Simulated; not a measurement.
# Sn4Ce4Ni4, r2SCAN: a self-consistent calculation at fixed positions

Program: an electronic-structure code (development build), plane waves with its own PAW datasets. The cell is a known structure type with other elements put in, then strained and with its atoms displaced. It was generated, and needn't be a real material.

## Input

Lengths are in Å, energies in eV and positions fractional. Keys for the starting density, mixing and convergence are left out.

```yaml
crystal:
  lattice:
    - [7.008567, -0.147223, 0.116151]
    - [-0.092854, 4.668484, -0.057128]
    - [0.126156, -0.098381, 7.770517]
  atoms:
    - { symbol: Sn, position: [0.28935, 0.25401, 0.374154] }
    - { symbol: Sn, position: [0.217108, 0.717512, 0.921479] }
    - { symbol: Sn, position: [0.838932, 0.244531, 0.09338] }
    - { symbol: Sn, position: [0.722649, 0.76006, 0.584487] }
    - { symbol: Ce, position: [0.975096, 0.26551, 0.691591] }
    - { symbol: Ce, position: [0.51994, 0.742718, 0.215504] }
    - { symbol: Ce, position: [0.5307, 0.242504, 0.769074] }
    - { symbol: Ce, position: [0.01453, 0.756702, 0.305734] }
    - { symbol: Ni, position: [0.206661, 0.21724, 0.080491] }
    - { symbol: Ni, position: [0.285345, 0.758689, 0.598549] }
    - { symbol: Ni, position: [0.686513, 0.320523, 0.396577] }
    - { symbol: Ni, position: [0.780809, 0.72408, 0.869916] }
kpoints:
  mp_grid: { grid: [3, 4, 3], shift: [0.5, 0.0, 0.0] }
magnetization:
  spin_polarized: false
scf:
  occupations: { method: fermi_dirac, width: 0.0529 }
  lower_state_search: standard
hamiltonian:
  pseudopotentials: { kind: paw }
  xc: r2scan
basis:
  ecutwfc: 500
```

## Result

- Free energy: -73898.9699 eV per cell, -6158.2475 eV per atom (its zero depends on the PAW datasets)
- Energy extrapolated to zero smearing: -73898.8936 eV per cell
- Valence electrons: 176
- k-points at the start of the run: 19
- Spin: not polarised

Electrons near each atom are the smooth valence density's integral over a sphere (radii in Å: Sn 1.40, Ce 1.40, Ni 1.38). The spheres may overlap, only waves up to 11 Å⁻¹ are summed, and the values aren't ionic charges.

| Atom | Electrons |
|---|---|
| Sn 1 | 12.56 |
| Sn 2 | 12.46 |
| Sn 3 | 12.47 |
| Sn 4 | 12.77 |
| Ce 5 | 9.41 |
| Ce 6 | 9.36 |
| Ce 7 | 9.36 |
| Ce 8 | 9.44 |
| Ni 9 | 17.78 |
| Ni 10 | 17.48 |
| Ni 11 | 17.73 |
| Ni 12 | 17.73 |

Long-wave Fourier components of the smooth valence density, as the integral over the cell of the density times exp(-iG·r), in electrons:

| h k l | d, Å | Re | Im |
|---|---|---|---|
| 0 0 1 | 7.766 | -2.78 | 0.26 |
| 1 0 0 | 7.002 | 1.58 | 1.68 |
| 1 0 1 | 5.285 | 9.56 | -4.85 |
| 1 0 -1 | 5.119 | 22.5 | -5.81 |
| 0 1 0 | 4.665 | -7.15 | 1.43 |
| 0 1 -1 | 4.041 | 36.2 | -5.04 |
| 0 1 1 | 3.957 | -28.6 | -4.60 |
| 1 -1 0 | 3.956 | 3.04 | -7.60 |
| 0 0 2 | 3.883 | 8.07 | 1.59 |
| 1 1 0 | 3.812 | 1.09 | -10.8 |
| 1 -1 1 | 3.581 | 10.4 | 3.49 |
| 2 0 0 | 3.501 | -57.0 | -3.22 |
| 1 -1 -1 | 3.472 | 16.7 | 13.4 |
| 1 0 2 | 3.443 | -16.5 | -14.6 |

This state isn't known to be the ground state. Spin polarisation was switched off, and a magnetic state may lie much lower.
